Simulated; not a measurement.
# C2GeNH5, a composed functional: a self-consistent calculation at fixed positions

Program: an electronic-structure code (development build), plane waves with its own PAW datasets. The system is an isolated atom, molecule or cluster in a periodic box.

## Input

Lengths are in Å, energies in eV and positions fractional. Keys for the starting density, mixing and convergence are left out.

```yaml
crystal:
  lattice:
    - [10.885721, 0.0, 0.0]
    - [0.0, 12.148527, 0.0]
    - [0.0, 0.0, 12.523871]
  atoms:
    - { symbol: C, position: [0.376128365, 0.379661775, 0.413514162], spin: -1.0 }
    - { symbol: C, position: [0.436421174, 0.45817086, 0.467377721] }
    - { symbol: Ge, position: [0.445441556, 0.465754135, 0.623812397], spin: 1.0 }
    - { symbol: "N", position: [0.559893073, 0.573843267, 0.662974141] }
    - { symbol: H, position: [0.373856284, 0.368490627, 0.335323816] }
    - { symbol: H, position: [0.478681795, 0.524494351, 0.417267972] }
    - { symbol: H, position: [0.460670005, 0.355814605, 0.664676184] }
    - { symbol: H, position: [0.626143716, 0.565064088, 0.606972172] }
    - { symbol: H, position: [0.518922827, 0.644185395, 0.653537432] }
kpoints:
  mp_grid: { grid: [1, 1, 1], shift: [0.0, 0.0, 0.0] }
magnetization:
  spin_polarized: true
scf:
  occupations: { method: fermi_dirac }
hamiltonian:
  pseudopotentials: { kind: paw }
  xc: { exchange: { b88: 0.14, rpbe: 0.86 }, correlation: pbe }
basis:
  ecutwfc: 420
```

## Result

- Free energy: -5266.8098 eV per cell, -585.2011 eV per atom (its zero depends on the PAW datasets)
- Energy extrapolated to zero smearing: -5266.8083 eV per cell
- Valence electrons: 32
- k-points at the start of the run: 1
- Spin: collinear
- Total spin moment of the cell: about 0.0 μB

Electrons near each atom are the smooth valence density's integral over a sphere (radii in Å: C 1.06, Ge 1.40, N 1.02, H 0.66). The spheres may overlap, only waves up to 11 Å⁻¹ are summed, and the values aren't ionic charges. The spin moments are the program's own, from other spheres that don't overlap.

| Atom | Electrons | Spin moment, μB |
|---|---|---|
| C 1 | 4.26 | -0.11 |
| C 2 | 4.37 | 0.01 |
| Ge 3 | 13.51 | 0.03 |
| N 4 | 5.36 | 0.01 |
| H 5 | 0.99 | -0.02 |
| H 6 | 0.82 | -0.04 |
| H 7 | 0.75 | 0.03 |
| H 8 | 0.98 | 0.01 |
| H 9 | 1.06 | 0.00 |

Long-wave Fourier components of the smooth valence density, as its integral over the cell times exp(-iG·r), in electrons:

| h k l | d, Å | Re | Im |
|---|---|---|---|
| 0 0 1 | 12.524 | -22.4 | 11.9 |
| 0 1 0 | 12.149 | -27.9 | -4.60 |
| 1 0 0 | 10.886 | -27.6 | -7.20 |
| 0 1 1 | 8.720 | 17.6 | -7.08 |
| 0 1 -1 | 8.720 | 21.8 | 15.2 |
| 1 0 1 | 8.216 | 18.3 | -5.36 |
| 1 0 -1 | 8.216 | 20.3 | 17.3 |
| 1 1 0 | 8.107 | 19.4 | 9.55 |
| 1 -1 0 | 8.107 | 29.2 | 2.62 |
| 1 1 1 | 6.806 | -11.9 | 1.89 |
| 1 1 -1 | 6.806 | -15.4 | -18.3 |
| 1 -1 1 | 6.806 | -21.6 | 8.86 |
| 1 -1 -1 | 6.806 | -19.5 | -12.8 |
| 0 0 2 | 6.262 | 2.41 | -12.9 |

This state isn't known to be the ground state.
